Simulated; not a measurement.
# P8Sc6Ir2, a composed functional +U: a self-consistent calculation at fixed positions

Program: an electronic-structure code (development build), plane waves with its own PAW datasets. The cell is a known structure type with other elements put in, at an estimated volume. It was generated, and needn't be a real material.

## Input

Lengths are in Å, energies in eV and positions fractional. Keys for the starting density, mixing and convergence are left out.

```yaml
crystal:
  lattice:
    - [6.270436, 0.0, 0.0]
    - [3.135218, -6.85374, 0.0]
    - [1.659813, 0.0, -6.046532]
  atoms:
    - { symbol: P, position: [0.2901, 0.2582, 0.9187] }
    - { symbol: P, position: [0.4517, 0.2582, 0.0813] }
    - { symbol: P, position: [0.7099, 0.7418, 0.0813] }
    - { symbol: P, position: [0.5483, 0.7418, 0.9187] }
    - { symbol: P, position: [0.0466, 0.7438, 0.4184] }
    - { symbol: P, position: [0.2096, 0.7438, 0.5816] }
    - { symbol: P, position: [0.9534, 0.2562, 0.5816] }
    - { symbol: P, position: [0.7904, 0.2562, 0.4184] }
    - { symbol: Sc, position: [0.18953, 0.62094, 0.0] }
    - { symbol: Sc, position: [0.81047, 0.37906, 0.0] }
    - { symbol: Sc, position: [0.30846, 0.38308, 0.5] }
    - { symbol: Sc, position: [0.69154, 0.61692, 0.5] }
    - { symbol: Sc, position: [0.761, 0.0, 0.7621] }
    - { symbol: Sc, position: [0.239, 0.0, 0.2379] }
    - { symbol: Ir, position: [0.27099, 0.0, 0.72876] }
    - { symbol: Ir, position: [0.72901, 0.0, 0.27124] }
kpoints:
  mp_grid: { grid: [3, 3, 3], shift: [0.0, 0.5, 0.5] }
magnetization:
  spin_polarized: false
scf:
  occupations: { method: fermi_dirac }
  lower_state_search: "off"
hamiltonian:
  pseudopotentials: { kind: paw }
  xc: { exchange: slater, correlation: lyp }
  hubbard:
    projectors: all-electron-ortho-atomic
    sites: [{ species: Ir, l: d, u_eff: 0.6 }]
basis:
  ecutwfc: 420
```

## Result

- Free energy: -41217.8774 eV per cell, -2576.1173 eV per atom (its zero depends on the PAW datasets)
- Energy extrapolated to zero smearing: -41217.7284 eV per cell
- Valence electrons: 140
- k-points at the start of the run: 10
- Spin: not polarised

Electrons near each atom are the smooth valence density's integral over a sphere (radii in Å: P 1.39, Sc 1.40, Ir 1.40). The spheres may overlap, only waves up to 11 Å⁻¹ are summed, and the values aren't ionic charges.

| Atom | Electrons |
|---|---|
| P 1 | 5.81 |
| P 2 | 5.81 |
| P 3 | 5.81 |
| P 4 | 5.81 |
| P 5 | 5.80 |
| P 6 | 5.80 |
| P 7 | 5.80 |
| P 8 | 5.80 |
| Sc 9 | 9.75 |
| Sc 10 | 9.75 |
| Sc 11 | 9.76 |
| Sc 12 | 9.76 |
| Sc 13 | 9.75 |
| Sc 14 | 9.75 |
| Ir 15 | 16.10 |
| Ir 16 | 16.10 |

Eigenvalues of the Hubbard occupation matrices (for one spin):

- Ir 15 5d: 0.72 0.84 0.84 0.85 0.85
- Ir 16 5d: 0.72 0.84 0.84 0.85 0.85

Long-wave Fourier components of the smooth valence density, as its integral over the cell times exp(-iG·r), in electrons:

| h k l | d, Å | Re | Im |
|---|---|---|---|
| 0 1 0 | 6.854 | 20.0 | 0.00 |
| 0 0 1 | 6.046 | -2.51 | 0.00 |
| 1 0 0 | 5.532 | -2.28 | 0.00 |
| 1 1 0 | 5.532 | -2.28 | 0.00 |
| 1 0 1 | 4.686 | 13.2 | 0.00 |
| 1 1 1 | 4.686 | 13.2 | 0.00 |
| 0 1 1 | 4.534 | -2.13 | 0.00 |
| 0 1 -1 | 4.534 | -2.13 | 0.00 |
| 1 0 -1 | 3.664 | -11.0 | 0.00 |
| 1 1 -1 | 3.664 | -11.0 | 0.00 |
| 1 2 0 | 3.645 | -2.20 | 0.00 |
| 1 -1 0 | 3.645 | -2.20 | 0.00 |
| 0 2 0 | 3.427 | 20.2 | 0.00 |
| 1 2 1 | 3.369 | -9.17 | 0.00 |

This state isn't known to be the ground state.
